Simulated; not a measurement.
# NaF6RhRb2, a composed functional: a self-consistent calculation at fixed positions

Program: an electronic-structure code (development build), plane waves with its own PAW datasets. The cell is a known structure type with other elements put in, at an estimated volume. It was generated, and needn't be a real material.

## Input

Lengths are in Å, energies in eV and positions fractional. Keys for the starting density, mixing and convergence are left out.

```yaml
crystal:
  lattice:
    - [0.0, 4.327712, 4.327712]
    - [4.327712, 0.0, 4.327712]
    - [4.327712, 4.327712, 0.0]
  atoms:
    - { symbol: Na, position: [0.5, 0.5, 0.5] }
    - { symbol: F, position: [0.776, 0.224, 0.224] }
    - { symbol: F, position: [0.224, 0.776, 0.224] }
    - { symbol: F, position: [0.224, 0.776, 0.776] }
    - { symbol: F, position: [0.776, 0.224, 0.776] }
    - { symbol: F, position: [0.224, 0.224, 0.776] }
    - { symbol: F, position: [0.776, 0.776, 0.224] }
    - { symbol: Rh, position: [0.0, 0.0, 0.0] }
    - { symbol: Rb, position: [0.25, 0.25, 0.25] }
    - { symbol: Rb, position: [0.75, 0.75, 0.75] }
kpoints:
  mp_grid: { grid: [2, 2, 2], shift: [0, 0, 0] }
magnetization:
  spin_polarized: false
scf:
  occupations: { method: methfessel_paxton, width: 0.2255 }
hamiltonian:
  pseudopotentials: { kind: paw }
  xc:
    exchange: pbe
    correlation: pbe
    exx: { coeff: 0.226, omega: 0.253 }
basis:
  ecutwfc: 420
```

## Result

The hybrid ran on the mesh above. Its free energy and density were then corrected to a 4×4×4 mesh, by adding the change that a PBE run showed between the two meshes.

- Free energy: -19287.0853 eV per cell, -1928.7085 eV per atom (its zero depends on the PAW datasets)
- Valence electrons: 86
- k-points at the start of the run: 3
- Spin: not polarised

Electrons near each atom are the smooth valence density's integral over a sphere (radii in Å: Na 1.40, F 0.96, Rh 1.40, Rb 1.40). The spheres may overlap, only waves up to 11 Å⁻¹ are summed, and the values aren't ionic charges.

| Atom | Electrons |
|---|---|
| Na 1 | 8.25 |
| F 2 | 6.76 |
| F 3 | 6.76 |
| F 4 | 6.76 |
| F 5 | 6.76 |
| F 6 | 6.76 |
| F 7 | 6.76 |
| Rh 8 | 16.99 |
| Rb 9 | 7.45 |
| Rb 10 | 7.45 |

Long-wave Fourier components of the smooth valence density, as its integral over the cell times exp(-iG·r), in electrons:

| h k l | d, Å | Re | Im |
|---|---|---|---|
| 0 0 1 | 4.997 | 12.5 | 0.00 |
| 0 1 0 | 4.997 | 12.5 | 0.00 |
| 1 0 0 | 4.997 | 12.5 | 0.00 |
| 1 1 1 | 4.997 | 12.5 | 0.00 |
| 0 1 1 | 4.328 | 22.1 | 0.00 |
| 1 0 1 | 4.328 | 22.1 | 0.00 |
| 1 1 0 | 4.328 | 22.1 | 0.00 |
| 0 1 -1 | 3.060 | 15.9 | 0.00 |
| 1 0 -1 | 3.060 | 15.9 | 0.00 |
| 1 1 2 | 3.060 | 15.9 | 0.00 |
| 1 2 1 | 3.060 | 15.9 | 0.00 |
| 1 -1 0 | 3.060 | 15.9 | 0.00 |
| 2 1 1 | 3.060 | 15.9 | 0.00 |
| 0 1 2 | 2.610 | 1.54 | 0.00 |

This state isn't known to be the ground state.
